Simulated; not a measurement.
# Li2Rh2Sn8, r2SCAN: a self-consistent calculation at fixed positions

Program: an electronic-structure code (development build), plane waves with its own PAW datasets. The cell matches entry 1536690 of the Crystallography Open Database, at 0.989 times its volume per atom.

## Input

Lengths are in Å, energies in eV and positions fractional. Keys for the starting density, mixing and convergence are left out.

```yaml
crystal:
  lattice:
    - [0.0, 6.563473, 0.0]
    - [6.563473, 0.0, 0.0]
    - [3.281737, 3.281737, -5.661448]
  atoms:
    - { symbol: Li, position: [0.0, 0.0, 0.0] }
    - { symbol: Li, position: [0.5, 0.5, 0.0] }
    - { symbol: Rh, position: [0.25, 0.25, 0.5] }
    - { symbol: Rh, position: [0.75, 0.75, 0.5] }
    - { symbol: Sn, position: [0.70492, 0.52566, 0.26942] }
    - { symbol: Sn, position: [0.52566, 0.02566, 0.26942] }
    - { symbol: Sn, position: [0.02566, 0.20492, 0.26942] }
    - { symbol: Sn, position: [0.20492, 0.70492, 0.26942] }
    - { symbol: Sn, position: [0.79508, 0.29508, 0.73058] }
    - { symbol: Sn, position: [0.97434, 0.79508, 0.73058] }
    - { symbol: Sn, position: [0.47434, 0.97434, 0.73058] }
    - { symbol: Sn, position: [0.29508, 0.47434, 0.73058] }
kpoints:
  mp_grid: { grid: [3, 3, 3], shift: [0.0, 0.0, 0.0] }
magnetization:
  spin_polarized: false
scf:
  occupations: { method: fermi_dirac }
  lower_state_search: "off"
hamiltonian:
  pseudopotentials: { kind: paw }
  xc: r2scan
basis:
  ecutwfc: 500
```

## Result

- Free energy: -61553.9214 eV per cell, -5129.4935 eV per atom (its zero depends on the PAW datasets)
- Energy extrapolated to zero smearing: -61553.8863 eV per cell
- Valence electrons: 152
- k-points at the start of the run: 6
- Spin: not polarised

Electrons near each atom are the smooth valence density's integral over a sphere (radii in Å: Li 1.40, Rh 1.40, Sn 1.40). The spheres may overlap, only waves up to 11 Å⁻¹ are summed, and the values aren't ionic charges.

| Atom | Electrons |
|---|---|
| Li 1 | 2.85 |
| Li 2 | 2.85 |
| Rh 3 | 16.38 |
| Rh 4 | 16.38 |
| Sn 5 | 12.28 |
| Sn 6 | 12.28 |
| Sn 7 | 12.28 |
| Sn 8 | 12.28 |
| Sn 9 | 12.28 |
| Sn 10 | 12.28 |
| Sn 11 | 12.28 |
| Sn 12 | 12.28 |

Long-wave Fourier components of the smooth valence density, as its integral over the cell times exp(-iG·r), in electrons:

| h k l | d, Å | Re | Im |
|---|---|---|---|
| 0 0 1 | 5.661 | -36.1 | 0.00 |
| 1 1 1 | 4.641 | 7.81 | 0.00 |
| 1 -1 0 | 4.641 | 7.81 | 0.00 |
| 1 -1 1 | 3.589 | -17.9 | 0.00 |
| 1 -1 -1 | 3.589 | -17.9 | 0.00 |
| 1 1 0 | 3.589 | -17.9 | 0.00 |
| 1 1 2 | 3.589 | -17.9 | 0.00 |
| 0 2 1 | 3.282 | -3.03 | 0.00 |
| 2 0 1 | 3.282 | -3.03 | 0.00 |
| 1 2 1 | 2.841 | 31.5 | 0.00 |
| 1 2 2 | 2.841 | 31.5 | 0.00 |
| 1 -2 0 | 2.841 | -31.5 | 0.00 |
| 1 -2 -1 | 2.841 | -31.5 | 0.00 |
| 2 1 1 | 2.841 | -31.5 | 0.00 |

This state isn't known to be the ground state.
